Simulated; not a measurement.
# Rh3SmB, PBE: a self-consistent calculation at fixed positions

Program: an electronic-structure code (development build), plane waves with its own PAW datasets. The cell matches entry 1511314 of the Crystallography Open Database, at 1.042 times its volume per atom.

## Input

Lengths are in Å, energies in eV and positions fractional. Keys for the starting density, mixing and convergence are left out.

```yaml
crystal:
  lattice:
    - [4.25297354, 0.0, 0.0]
    - [0.0, 4.25297354, 0.0]
    - [0.0, 0.0, 4.25297354]
  atoms:
    - { symbol: Rh, position: [0.0, 0.5, 0.5], spin: 2.19 }
    - { symbol: Rh, position: [0.5, 0.0, 0.5], spin: 2.19 }
    - { symbol: Rh, position: [0.5, 0.5, 0.0], spin: 2.19 }
    - { symbol: Sm, position: [0.0, 0.0, 0.0], spin: 0.0 }
    - { symbol: B, position: [0.5, 0.5, 0.5], spin: 0.6 }
kpoints:
  mp_grid: { grid: [4, 4, 4], shift: [0.0, 0.0, 0.0] }
magnetization:
  spin_polarized: true
scf:
  occupations: { method: fermi_dirac }
hamiltonian:
  pseudopotentials: { kind: paw }
  xc: pbe
basis:
  ecutwfc: 420
```

## Result

- Free energy: -27612.0717 eV per cell, -5522.4143 eV per atom (its zero depends on the PAW datasets)
- Valence electrons: 70
- Spin: collinear
- Total spin moment of the cell: about -4.9 μB

Electrons near each atom are the smooth valence density's integral over a sphere (radii in Å: Rh 1.40, Sm 1.40, B 1.15). The spheres may overlap, only waves up to 11 Å⁻¹ are summed, and the values aren't ionic charges. The spin moments are the program's own, from other spheres that don't overlap.

| Atom | Electrons | Spin moment, μB |
|---|---|---|
| Rh 1 | 16.38 | 0.14 |
| Rh 2 | 16.38 | 0.14 |
| Rh 3 | 16.38 | 0.14 |
| Sm 4 | 13.81 | -5.27 |
| B 5 | 3.27 | 0.00 |

Long-wave Fourier components of the smooth valence density, as its integral over the cell times exp(-iG·r), in electrons:

| h k l | d, Å | Re | Im |
|---|---|---|---|
| 0 0 1 | 4.253 | -3.97 | 0.00 |
| 0 1 0 | 4.253 | -3.97 | 0.00 |
| 1 0 0 | 4.253 | -3.97 | 0.00 |
| 0 1 1 | 3.007 | -0.71 | 0.00 |
| 0 1 -1 | 3.007 | -0.71 | 0.00 |
| 1 0 1 | 3.007 | -0.71 | 0.00 |
| 1 0 -1 | 3.007 | -0.71 | 0.00 |
| 1 1 0 | 3.007 | -0.71 | 0.00 |
| 1 -1 0 | 3.007 | -0.71 | 0.00 |
| 1 1 1 | 2.455 | 32.3 | 0.00 |
| 1 1 -1 | 2.455 | 32.3 | 0.00 |
| 1 -1 1 | 2.455 | 32.3 | 0.00 |
| 1 -1 -1 | 2.455 | 32.3 | 0.00 |
| 0 0 2 | 2.127 | 28.1 | 0.00 |

This state isn't known to be the ground state. An open f shell has many self-consistent states, and a run often ends in a higher one.
